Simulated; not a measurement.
# PtCoF6, r2SCAN: a self-consistent calculation at fixed positions

Program: an electronic-structure code (development build), plane waves with its own PAW datasets. The cell matches entry 1536613 of the Crystallography Open Database, at 0.998 times its volume per atom.

## Input

Lengths are in Å, energies in eV and positions fractional. Keys for the starting density, mixing and convergence are left out.

```yaml
crystal:
  lattice:
    - [2.49792864, 1.4421841, 4.59951595]
    - [-2.49792864, 1.4421841, 4.59951595]
    - [0.0, -2.88435821, 4.59951595]
  atoms:
    - { symbol: Pt, position: [0.0, 0.0, 0.0] }
    - { symbol: Co, position: [0.5, 0.5, 0.5] }
    - { symbol: F, position: [0.236, 0.64, 0.875] }
    - { symbol: F, position: [0.875, 0.236, 0.64] }
    - { symbol: F, position: [0.64, 0.875, 0.236] }
    - { symbol: F, position: [0.764, 0.36, 0.125] }
    - { symbol: F, position: [0.125, 0.764, 0.36] }
    - { symbol: F, position: [0.36, 0.125, 0.764] }
kpoints:
  mp_grid: { grid: [4, 4, 4], shift: [0.0, 0.0, 0.0] }
magnetization:
  spin_polarized: true
scf:
  occupations: { method: fermi_dirac, width: 0.1301 }
hamiltonian:
  pseudopotentials: { kind: paw }
  xc: r2scan
basis:
  ecutwfc: 500
```

## Result

- Free energy: -22523.7845 eV per cell, -2815.4731 eV per atom (its zero depends on the PAW datasets)
- Energy extrapolated to zero smearing: -22523.7833 eV per cell
- Valence electrons: 77
- k-points at the start of the run: 14
- Spin: collinear
- Total spin moment of the cell: about 3.0 μB

Electrons near each atom are the smooth valence density's integral over a sphere (radii in Å: Pt 1.40, Co 1.39, F 0.96). The spheres may overlap, only waves up to 11 Å⁻¹ are summed, and the values aren't ionic charges. The spin moments are the program's own, from other spheres that don't overlap.

| Atom | Electrons | Spin moment, μB |
|---|---|---|
| Pt 1 | 18.06 | 0.03 |
| Co 2 | 16.62 | 2.58 |
| F 3 | 6.80 | 0.03 |
| F 4 | 6.80 | 0.03 |
| F 5 | 6.80 | 0.03 |
| F 6 | 6.80 | 0.03 |
| F 7 | 6.80 | 0.03 |
| F 8 | 6.80 | 0.03 |

Long-wave Fourier components of the smooth valence density, as its integral over the cell times exp(-iG·r), in electrons:

| h k l | d, Å | Re | Im |
|---|---|---|---|
| 1 1 1 | 4.599 | -0.30 | 0.00 |
| 0 0 1 | 4.128 | 1.14 | 0.00 |
| 0 1 0 | 4.128 | 1.14 | 0.00 |
| 1 0 0 | 4.128 | 1.14 | 0.00 |
| 0 1 1 | 3.665 | 31.4 | 0.00 |
| 1 0 1 | 3.665 | 31.4 | 0.00 |
| 1 1 0 | 3.665 | 31.4 | 0.00 |
| 1 1 2 | 2.697 | 16.4 | 0.00 |
| 1 2 1 | 2.697 | 16.4 | 0.00 |
| 2 1 1 | 2.697 | 16.4 | 0.00 |
| 0 1 -1 | 2.498 | 6.67 | 0.00 |
| 1 0 -1 | 2.498 | 6.67 | 0.00 |
| 1 -1 0 | 2.498 | 6.67 | 0.00 |
| 1 2 2 | 2.327 | -4.08 | 0.00 |

This state isn't known to be the ground state.
